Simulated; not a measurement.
# CaMgC2O6, BLYP: a self-consistent calculation at fixed positions

Program: an electronic-structure code (development build), plane waves with its own PAW datasets. The cell is a known structure type with other elements put in, at an estimated volume, with no exact symmetry. It was generated, and needn't be a real material.

## Input

Lengths are in Å, energies in eV and positions fractional. Keys for the starting density, mixing and convergence are left out.

```yaml
crystal:
  lattice:
    - [2.41155887, 4.20272076, -0.00337431]
    - [-2.42090924, 4.20811865, 0.00027513]
    - [-0.00095896, -2.80560715, 5.43177394]
  atoms:
    - { symbol: Ca, position: [0.960591, 0.00129, 0.986763] }
    - { symbol: Mg, position: [0.455045, 0.509114, 0.482491] }
    - { symbol: C, position: [0.236517, 0.238821, 0.738737] }
    - { symbol: C, position: [0.770338, 0.739594, 0.277674] }
    - { symbol: O, position: [0.506207, 0.950112, 0.742717] }
    - { symbol: O, position: [0.284573, 0.492265, 0.719992] }
    - { symbol: O, position: [0.948782, 0.261947, 0.738392] }
    - { symbol: O, position: [0.505086, 0.057064, 0.249845] }
    - { symbol: O, position: [0.711803, 0.506252, 0.273582] }
    - { symbol: O, position: [0.037732, 0.733869, 0.29492] }
kpoints:
  mp_grid: { grid: [5, 5, 4], shift: [0.0, 0.5, 0.0] }
magnetization:
  spin_polarized: false
scf:
  occupations: { method: cold, width: 0.1152 }
  lower_state_search: "off"
hamiltonian:
  pseudopotentials: { kind: paw }
  xc: blyp
basis:
  ecutwfc: 420
```

## Result

- Free energy: -7674.9560 eV per cell, -767.4956 eV per atom (its zero depends on the PAW datasets)
- Energy extrapolated to zero smearing: -7674.9560 eV per cell
- Valence electrons: 64
- k-points at the start of the run: 51
- Spin: not polarised

Electrons near each atom are the smooth valence density's integral over a sphere (radii in Å: Ca 1.40, Mg 1.40, C 1.06, O 0.95). The spheres may overlap, only waves up to 11 Å⁻¹ are summed, and the values aren't ionic charges.

| Atom | Electrons |
|---|---|
| Ca 1 | 8.53 |
| Mg 2 | 9.79 |
| C 3 | 5.07 |
| C 4 | 5.61 |
| O 5 | 5.91 |
| O 6 | 5.83 |
| O 7 | 5.88 |
| O 8 | 5.80 |
| O 9 | 5.97 |
| O 10 | 6.08 |

Long-wave Fourier components of the smooth valence density, as the integral over the cell of the density times exp(-iG·r), in electrons:

| h k l | d, Å | Re | Im |
|---|---|---|---|
| 0 0 1 | 5.431 | -5.50 | -0.10 |
| 1 1 -1 | 4.073 | -4.61 | -1.35 |
| 0 1 0 | 4.063 | -2.39 | 0.09 |
| 1 0 0 | 4.053 | -3.21 | 0.20 |
| 1 1 0 | 3.736 | 3.33 | 3.79 |
| 0 1 -1 | 3.728 | 4.19 | -3.69 |
| 1 0 -1 | 3.726 | 1.23 | 2.45 |
| 1 1 -2 | 2.927 | 21.7 | 0.57 |
| 0 1 1 | 2.923 | 23.8 | 0.08 |
| 1 0 1 | 2.917 | 20.4 | 4.73 |
| 0 0 2 | 2.715 | -15.8 | 3.68 |
| 1 1 1 | 2.575 | 1.42 | -1.46 |
| 1 0 -2 | 2.573 | 3.24 | -2.80 |
| 0 1 -2 | 2.572 | 2.61 | 2.09 |

This state isn't known to be the ground state.
